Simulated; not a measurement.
# Li2CuO2, r2SCAN: a self-consistent calculation at fixed positions

Program: an electronic-structure code (development build), plane waves with its own PAW datasets. The cell matches entry 1006072 of the Crystallography Open Database, at 1.042 times its volume per atom.

## Input

Lengths are in Å, energies in eV and positions fractional. Keys for the starting density, mixing and convergence are left out.

```yaml
crystal:
  lattice:
    - [0.0, 2.899675, 0.0]
    - [3.704891, 0.0, 0.0]
    - [1.852445, 1.449837, -4.753377]
  atoms:
    - { symbol: Li, position: [0.2869, 0.7869, 0.4262] }
    - { symbol: Li, position: [0.7131, 0.2131, 0.5738] }
    - { symbol: Cu, position: [0.0, 0.5, 0.0] }
    - { symbol: O, position: [0.3577, 0.3577, 0.2846] }
    - { symbol: O, position: [0.6423, 0.6423, 0.7154] }
kpoints:
  mp_grid: { grid: [6, 5, 4], shift: [0.0, 0.5, 0.5] }
magnetization:
  spin_polarized: false
scf:
  occupations: { method: fermi_dirac, width: 0.0733 }
  lower_state_search: "off"
hamiltonian:
  pseudopotentials: { kind: paw }
  xc: r2scan
basis:
  ecutwfc: 500
```

## Result

- Free energy: -8180.8764 eV per cell, -1636.1753 eV per atom (its zero depends on the PAW datasets)
- Energy extrapolated to zero smearing: -8180.8444 eV per cell
- Valence electrons: 37
- k-points at the start of the run: 60
- Spin: not polarised

Electrons near each atom are the smooth valence density's integral over a sphere (radii in Å: Li 1.40, Cu 1.40, O 0.95). The spheres may overlap, only waves up to 11 Å⁻¹ are summed, and the values aren't ionic charges.

| Atom | Electrons |
|---|---|
| Li 1 | 3.67 |
| Li 2 | 3.67 |
| Cu 3 | 18.89 |
| O 4 | 5.70 |
| O 5 | 5.70 |

Long-wave Fourier components of the smooth valence density, as its integral over the cell times exp(-iG·r), in electrons:

| h k l | d, Å | Re | Im |
|---|---|---|---|
| 0 0 1 | 4.753 | 10.2 | 0.00 |
| 0 1 1 | 3.452 | -20.6 | 0.00 |
| 0 1 0 | 3.452 | -20.6 | 0.00 |
| 1 0 0 | 2.773 | 7.74 | 0.00 |
| 1 0 1 | 2.773 | 7.74 | 0.00 |
| 0 1 2 | 2.408 | -8.25 | 0.00 |
| 0 1 -1 | 2.408 | -8.25 | 0.00 |
| 0 0 2 | 2.377 | 8.13 | 0.00 |
| 1 1 1 | 2.284 | -8.66 | 0.00 |
| 1 -1 0 | 2.284 | -8.66 | 0.00 |
| 1 0 2 | 2.139 | 20.0 | 0.00 |
| 1 0 -1 | 2.139 | 20.0 | 0.00 |
| 1 1 0 | 2.058 | -10.3 | 0.00 |
| 1 1 2 | 2.058 | -10.3 | 0.00 |

This state isn't known to be the ground state.
